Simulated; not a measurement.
# As6TbVRb2, r2SCAN: a self-consistent calculation at fixed positions

Program: an electronic-structure code (development build), plane waves with its own PAW datasets. The cell is a known structure type with other elements put in, at an estimated volume. It was generated, and needn't be a real material.

## Input

Lengths are in Å, energies in eV and positions fractional. Keys for the starting density, mixing and convergence are left out.

```yaml
crystal:
  lattice:
    - [0.0, 4.663069, 4.663069]
    - [4.663069, 0.0, 4.663069]
    - [4.663069, 4.663069, 0.0]
  atoms:
    - { symbol: As, position: [0.77, 0.23, 0.23] }
    - { symbol: As, position: [0.23, 0.77, 0.23] }
    - { symbol: As, position: [0.23, 0.77, 0.77] }
    - { symbol: As, position: [0.77, 0.23, 0.77] }
    - { symbol: As, position: [0.23, 0.23, 0.77] }
    - { symbol: As, position: [0.77, 0.77, 0.23] }
    - { symbol: Tb, position: [0.5, 0.5, 0.5] }
    - { symbol: V, position: [0.0, 0.0, 0.0] }
    - { symbol: Rb, position: [0.25, 0.25, 0.25] }
    - { symbol: Rb, position: [0.75, 0.75, 0.75] }
kpoints:
  mp_grid: { grid: [4, 4, 4], shift: [0.0, 0.0, 0.0] }
magnetization:
  spin_polarized: false
scf:
  occupations: { method: fermi_dirac }
  lower_state_search: standard
hamiltonian:
  pseudopotentials: { kind: paw }
  xc: r2scan
basis:
  ecutwfc: 500
```

## Result

- Free energy: -48609.2741 eV per cell, -4860.9274 eV per atom (its zero depends on the PAW datasets)
- Energy extrapolated to zero smearing: -48609.1537 eV per cell
- Valence electrons: 140
- k-points at the start of the run: 36 (the crystal's symmetry wasn't imposed)
- Spin: not polarised

Electrons near each atom are the smooth valence density's integral over a sphere (radii in Å: As 1.40, Tb 1.40, V 1.40, Rb 1.40). The spheres may overlap, only waves up to 11 Å⁻¹ are summed, and the values aren't ionic charges.

| Atom | Electrons |
|---|---|
| As 1 | 14.34 |
| As 2 | 14.34 |
| As 3 | 14.34 |
| As 4 | 14.34 |
| As 5 | 14.34 |
| As 6 | 14.34 |
| Tb 7 | 17.52 |
| V 8 | 14.20 |
| Rb 9 | 7.57 |
| Rb 10 | 7.57 |

Long-wave Fourier components of the smooth valence density, as its integral over the cell times exp(-iG·r), in electrons:

| h k l | d, Å | Re | Im |
|---|---|---|---|
| 0 0 1 | 5.384 | 4.98 | 0.00 |
| 0 1 0 | 5.384 | 4.99 | 0.00 |
| 1 0 0 | 5.384 | 4.98 | 0.00 |
| 1 1 1 | 5.384 | 4.98 | 0.00 |
| 0 1 1 | 4.663 | 39.0 | 0.00 |
| 1 0 1 | 4.663 | 39.0 | 0.00 |
| 1 1 0 | 4.663 | 39.0 | 0.00 |
| 0 1 -1 | 3.297 | 10.8 | 0.00 |
| 1 0 -1 | 3.297 | 10.9 | 0.00 |
| 1 1 2 | 3.297 | 10.9 | 0.00 |
| 1 2 1 | 3.297 | 10.8 | 0.00 |
| 1 -1 0 | 3.297 | 10.8 | 0.00 |
| 2 1 1 | 3.297 | 10.9 | 0.00 |
| 0 1 2 | 2.812 | -5.16 | 0.00 |

This state isn't known to be the ground state.
